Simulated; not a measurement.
# ITmO4Bi2Ba2Cr2S4, PBE: a self-consistent calculation at fixed positions

Program: an electronic-structure code (development build), plane waves with its own PAW datasets. The cell is a stack of two films. It was generated, and needn't be a real material.

## Input

Lengths are in Å, energies in eV and positions fractional. Keys for the starting density, mixing and convergence are left out.

```yaml
crystal:
  lattice:
    - [5.185593, 0.042235, 0.047671]
    - [0.078002, 9.422878, -0.057013]
    - [0.074779, -0.048425, 8.227602]
  atoms:
    - { symbol: I, position: [0.894891, 0.619305, 0.277582] }
    - { symbol: Tm, position: [0.887601, 0.125788, 0.271243] }
    - { symbol: O, position: [0.152539, 0.994517, 0.074792] }
    - { symbol: O, position: [0.617342, 0.988582, 0.093744] }
    - { symbol: O, position: [0.124441, 0.249403, 0.087987] }
    - { symbol: O, position: [0.647782, 0.270031, 0.078276] }
    - { symbol: Bi, position: [0.380859, 0.864901, 0.267308] }
    - { symbol: Bi, position: [0.397162, 0.37728, 0.28337] }
    - { symbol: Ba, position: [0.168845, 0.428113, 0.788657] }
    - { symbol: Ba, position: [0.657814, 0.769807, 0.554087] }
    - { symbol: Cr, position: [0.667123, 0.188908, 0.533659] }
    - { symbol: Cr, position: [0.178644, 0.003269, 0.797889] }
    - { symbol: S, position: [0.160614, 0.142579, 0.566791] }
    - { symbol: S, position: [0.666279, 0.044005, 0.808528] }
    - { symbol: S, position: [0.694443, 0.440135, 0.556509] }
    - { symbol: S, position: [0.156945, 0.758013, 0.802523] }
kpoints:
  mp_grid: { grid: [4, 2, 3], shift: [0.0, 0.0, 0.0] }
magnetization:
  spin_polarized: false
scf:
  occupations: { method: fermi_dirac }
  lower_state_search: "off"
hamiltonian:
  pseudopotentials: { kind: paw }
  xc: pbe
basis:
  ecutwfc: 420
```

## Result

- Free energy: -69747.4208 eV per cell, -4359.2138 eV per atom (its zero depends on the PAW datasets)
- Energy extrapolated to zero smearing: -69746.9747 eV per cell
- Valence electrons: 166
- k-points at the start of the run: 14
- Spin: not polarised

Electrons near each atom are the smooth valence density's integral over a sphere (radii in Å: I 1.40, Tm 1.40, O 0.95, Bi 1.40, Ba 1.40, Cr 1.40, S 1.32). The spheres may overlap, only waves up to 11 Å⁻¹ are summed, and the values aren't ionic charges.

| Atom | Electrons |
|---|---|
| I 1 | 15.16 |
| Tm 2 | 20.99 |
| O 3 | 5.42 |
| O 4 | 5.42 |
| O 5 | 5.42 |
| O 6 | 5.38 |
| Bi 7 | 12.78 |
| Bi 8 | 12.67 |
| Ba 9 | 7.31 |
| Ba 10 | 7.48 |
| Cr 11 | 13.19 |
| Cr 12 | 13.06 |
| S 13 | 5.33 |
| S 14 | 5.10 |
| S 15 | 5.36 |
| S 16 | 5.25 |

Long-wave Fourier components of the smooth valence density, as its integral over the cell times exp(-iG·r), in electrons:

| h k l | d, Å | Re | Im |
|---|---|---|---|
| 0 1 0 | 9.421 | 29.4 | -25.1 |
| 0 0 1 | 8.226 | -10.7 | -34.7 |
| 0 1 -1 | 6.234 | 17.2 | -1.00 |
| 0 1 1 | 6.160 | 3.09 | 4.35 |
| 1 0 0 | 5.184 | 7.73 | 6.37 |
| 0 2 0 | 4.711 | 2.03 | -13.3 |
| 1 1 0 | 4.574 | 13.2 | -4.06 |
| 1 -1 0 | 4.511 | -6.18 | -1.52 |
| 1 0 1 | 4.423 | 26.3 | -21.9 |
| 1 0 -1 | 4.350 | -8.57 | -17.7 |
| 0 0 2 | 4.113 | -38.4 | -2.33 |
| 0 2 -1 | 4.109 | 24.1 | 0.56 |
| 0 2 1 | 4.067 | 4.68 | 21.4 |
| 1 1 1 | 4.016 | -1.60 | -7.28 |

This state isn't known to be the ground state.
